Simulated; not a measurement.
# Cl2Na6, r2SCAN: a self-consistent calculation at fixed positions

Program: an electronic-structure code (development build), plane waves with its own PAW datasets. The cell is a known structure type with other elements put in, then strained and with its atoms displaced. It was generated, and needn't be a real material.

## Input

Lengths are in Å, energies in eV and positions fractional. Keys for the starting density, mixing and convergence are left out.

```yaml
crystal:
  lattice:
    - [5.206535, 0.043564, -0.042841]
    - [-2.56554, 4.504597, -0.005438]
    - [-0.075629, -0.054748, 9.059806]
  atoms:
    - { symbol: Cl, position: [0.303414, 0.629632, 0.234378] }
    - { symbol: Cl, position: [0.724188, 0.371146, 0.751395] }
    - { symbol: Na, position: [0.982937, 0.012955, 0.288577] }
    - { symbol: Na, position: [0.98314, 0.991672, 0.767656] }
    - { symbol: Na, position: [0.285358, 0.686325, 0.598653] }
    - { symbol: Na, position: [0.692432, 0.306517, 0.068812] }
    - { symbol: Na, position: [0.385182, 0.637817, 0.899333] }
    - { symbol: Na, position: [0.716887, 0.379258, 0.397344] }
kpoints:
  mp_grid: { grid: [4, 4, 2], shift: [0.0, 0.5, 0.0] }
magnetization:
  spin_polarized: false
scf:
  occupations: { method: cold, width: 0.0279 }
  lower_state_search: "off"
hamiltonian:
  pseudopotentials: { kind: paw }
  xc: r2scan
basis:
  ecutwfc: 500
```

## Result

- Free energy: -11103.0645 eV per cell, -1387.8831 eV per atom (its zero depends on the PAW datasets)
- Energy extrapolated to zero smearing: -11103.0641 eV per cell
- Valence electrons: 68
- k-points at the start of the run: 16
- Spin: not polarised

Electrons near each atom are the smooth valence density's integral over a sphere (radii in Å: Cl 1.28, Na 1.40). The spheres may overlap, only waves up to 11 Å⁻¹ are summed, and the values aren't ionic charges.

| Atom | Electrons |
|---|---|
| Cl 1 | 6.19 |
| Cl 2 | 6.21 |
| Na 3 | 8.25 |
| Na 4 | 8.27 |
| Na 5 | 8.23 |
| Na 6 | 8.22 |
| Na 7 | 8.25 |
| Na 8 | 8.22 |

Long-wave Fourier components of the smooth valence density, as its integral over the cell times exp(-iG·r), in electrons:

| h k l | d, Å | Re | Im |
|---|---|---|---|
| 0 0 1 | 9.058 | 0.44 | 1.52 |
| 1 0 0 | 4.545 | 1.11 | 3.93 |
| 0 0 2 | 4.529 | -12.3 | 5.84 |
| 0 1 0 | 4.526 | -7.76 | 0.26 |
| 1 -1 0 | 4.481 | -6.25 | 2.86 |
| 1 0 -1 | 4.096 | -10.1 | 3.11 |
| 0 1 -1 | 4.068 | 6.11 | -2.66 |
| 1 0 1 | 4.030 | -0.64 | 0.70 |
| 0 1 1 | 4.030 | -7.89 | -2.72 |
| 1 -1 -1 | 4.029 | 4.98 | 2.48 |
| 1 -1 1 | 4.003 | -1.81 | 3.82 |
| 1 0 -2 | 3.241 | -9.81 | -1.00 |
| 0 1 -2 | 3.220 | -13.6 | -2.15 |
| 1 -1 -2 | 3.199 | -14.0 | -13.4 |

This state isn't known to be the ground state.
